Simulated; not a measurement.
# La2P4, r2SCAN0: a self-consistent calculation at fixed positions

Program: an electronic-structure code (development build), plane waves with its own PAW datasets. The cell is a known structure type with other elements put in, at an estimated volume. It was generated, and needn't be a real material.

## Input

Lengths are in Å, energies in eV and positions fractional. Keys for the starting density, mixing and convergence are left out.

```yaml
crystal:
  lattice:
    - [3.874784, 0.0, 0.0]
    - [0.0, 3.874784, 0.0]
    - [0.0, 0.0, 7.925177]
  atoms:
    - { symbol: La, position: [0.0, 0.5, 0.263] }
    - { symbol: La, position: [0.5, 0.0, 0.737] }
    - { symbol: P, position: [0.0, 0.5, 0.637] }
    - { symbol: P, position: [0.5, 0.0, 0.363] }
    - { symbol: P, position: [0.0, 0.0, 0.0] }
    - { symbol: P, position: [0.5, 0.5, 0.0] }
kpoints:
  mp_grid: { grid: [3, 3, 2], shift: [0, 0, 0] }
magnetization:
  spin_polarized: false
scf:
  occupations: { method: fermi_dirac, width: 0.0115 }
hamiltonian:
  pseudopotentials: { kind: paw }
  xc: r2scan0
basis:
  ecutwfc: 500
```

## Result

The hybrid ran on the mesh above. Its free energy and density were then corrected to a 5×5×3 mesh, by adding the change that an r2SCAN run showed between the two meshes.

- Free energy: -15567.9621 eV per cell, -2594.6603 eV per atom (its zero depends on the PAW datasets)
- Valence electrons: 42
- k-points at the start of the run: 6
- Spin: not polarised

Electrons near each atom are the smooth valence density's integral over a sphere (radii in Å: La 1.40, P 1.39). The spheres may overlap, only waves up to 11 Å⁻¹ are summed, and the values aren't ionic charges.

| Atom | Electrons |
|---|---|
| La 1 | 8.43 |
| La 2 | 8.43 |
| P 3 | 4.47 |
| P 4 | 4.47 |
| P 5 | 4.51 |
| P 6 | 4.51 |

Long-wave Fourier components of the smooth valence density, as the integral over the cell of the density times exp(-iG·r), in electrons:

| h k l | d, Å | Re | Im |
|---|---|---|---|
| 0 0 1 | 7.925 | 1.41 | 0.00 |
| 0 0 2 | 3.963 | -7.16 | 0.00 |
| 0 1 1 | 3.481 | 0.00 | 6.45 |
| 0 1 -1 | 3.481 | 0.00 | -6.45 |
| 1 0 1 | 3.481 | 0.00 | -6.45 |
| 1 0 -1 | 3.481 | 0.00 | 6.45 |
| 0 1 2 | 2.770 | 0.00 | 1.81 |
| 0 1 -2 | 2.770 | 0.00 | -1.81 |
| 1 0 2 | 2.770 | 0.00 | -1.81 |
| 1 0 -2 | 2.770 | 0.00 | 1.81 |
| 1 1 0 | 2.740 | -6.54 | 0.00 |
| 1 -1 0 | 2.740 | -6.54 | 0.00 |
| 0 0 3 | 2.642 | 5.95 | 0.00 |
| 1 1 1 | 2.590 | 4.40 | 0.00 |

This state isn't known to be the ground state.
